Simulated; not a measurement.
# Cs8S4, a composed functional: a self-consistent calculation at fixed positions

Program: an electronic-structure code (development build), plane waves with its own PAW datasets. The cell matches entry 1525329 of the Crystallography Open Database, at 1.035 times its volume per atom.

## Input

Lengths are in Å, energies in eV and positions fractional. Keys for the starting density, mixing and convergence are left out.

```yaml
crystal:
  lattice:
    - [8.66863525, 0.0, 0.0]
    - [0.0, 5.44431963, 0.0]
    - [0.0, 0.0, 10.50329915]
  atoms:
    - { symbol: Cs, position: [0.0256, 0.25, 0.1748] }
    - { symbol: Cs, position: [0.4744, 0.75, 0.6748] }
    - { symbol: Cs, position: [0.5256, 0.25, 0.3252] }
    - { symbol: Cs, position: [0.9744, 0.75, 0.8252] }
    - { symbol: Cs, position: [0.1502, 0.25, 0.5743] }
    - { symbol: Cs, position: [0.3498, 0.75, 0.0743] }
    - { symbol: Cs, position: [0.6502, 0.25, 0.9257] }
    - { symbol: Cs, position: [0.8498, 0.75, 0.4257] }
    - { symbol: S, position: [0.256, 0.25, 0.8879] }
    - { symbol: S, position: [0.244, 0.75, 0.3879] }
    - { symbol: S, position: [0.756, 0.25, 0.6121] }
    - { symbol: S, position: [0.744, 0.75, 0.1121] }
kpoints:
  mp_grid: { grid: [2, 4, 2], shift: [0.5, 0.5, 0.5] }
magnetization:
  spin_polarized: false
scf:
  occupations: { method: fermi_dirac }
  lower_state_search: "off"
hamiltonian:
  pseudopotentials: { kind: paw }
  xc: { exchange: b88, correlation: pbe }
basis:
  ecutwfc: 420
```

## Result

- Free energy: -49185.5478 eV per cell, -4098.7957 eV per atom (its zero depends on the PAW datasets)
- Energy extrapolated to zero smearing: -49185.5478 eV per cell
- Valence electrons: 96
- k-points at the start of the run: 2
- Spin: not polarised

Electrons near each atom are the smooth valence density's integral over a sphere (radii in Å: Cs 1.40, S 1.32). The spheres may overlap, only waves up to 11 Å⁻¹ are summed, and the values aren't ionic charges.

| Atom | Electrons |
|---|---|
| Cs 1 | 6.69 |
| Cs 2 | 6.69 |
| Cs 3 | 6.69 |
| Cs 4 | 6.69 |
| Cs 5 | 6.71 |
| Cs 6 | 6.71 |
| Cs 7 | 6.71 |
| Cs 8 | 6.71 |
| S 9 | 5.21 |
| S 10 | 5.21 |
| S 11 | 5.21 |
| S 12 | 5.21 |

Long-wave Fourier components of the smooth valence density, as its integral over the cell times exp(-iG·r), in electrons:

| h k l | d, Å | Re | Im |
|---|---|---|---|
| 1 0 1 | 6.686 | -2.76 | 0.00 |
| 1 0 -1 | 6.686 | -2.76 | 0.00 |
| 0 0 2 | 5.252 | 3.49 | 0.00 |
| 0 1 1 | 4.834 | 2.57 | 0.00 |
| 0 1 -1 | 4.834 | -2.57 | 0.00 |
| 1 0 2 | 4.492 | 1.37 | 0.00 |
| 1 0 -2 | 4.492 | -1.37 | 0.00 |
| 2 0 0 | 4.334 | -4.57 | 0.00 |
| 1 1 1 | 4.222 | -0.07 | 0.00 |
| 1 1 -1 | 4.222 | -0.07 | 0.00 |
| 1 -1 1 | 4.222 | 0.07 | 0.00 |
| 1 -1 -1 | 4.222 | 0.07 | 0.00 |
| 2 0 1 | 4.007 | 1.93 | 0.00 |
| 2 0 -1 | 4.007 | -1.93 | 0.00 |

This state isn't known to be the ground state.
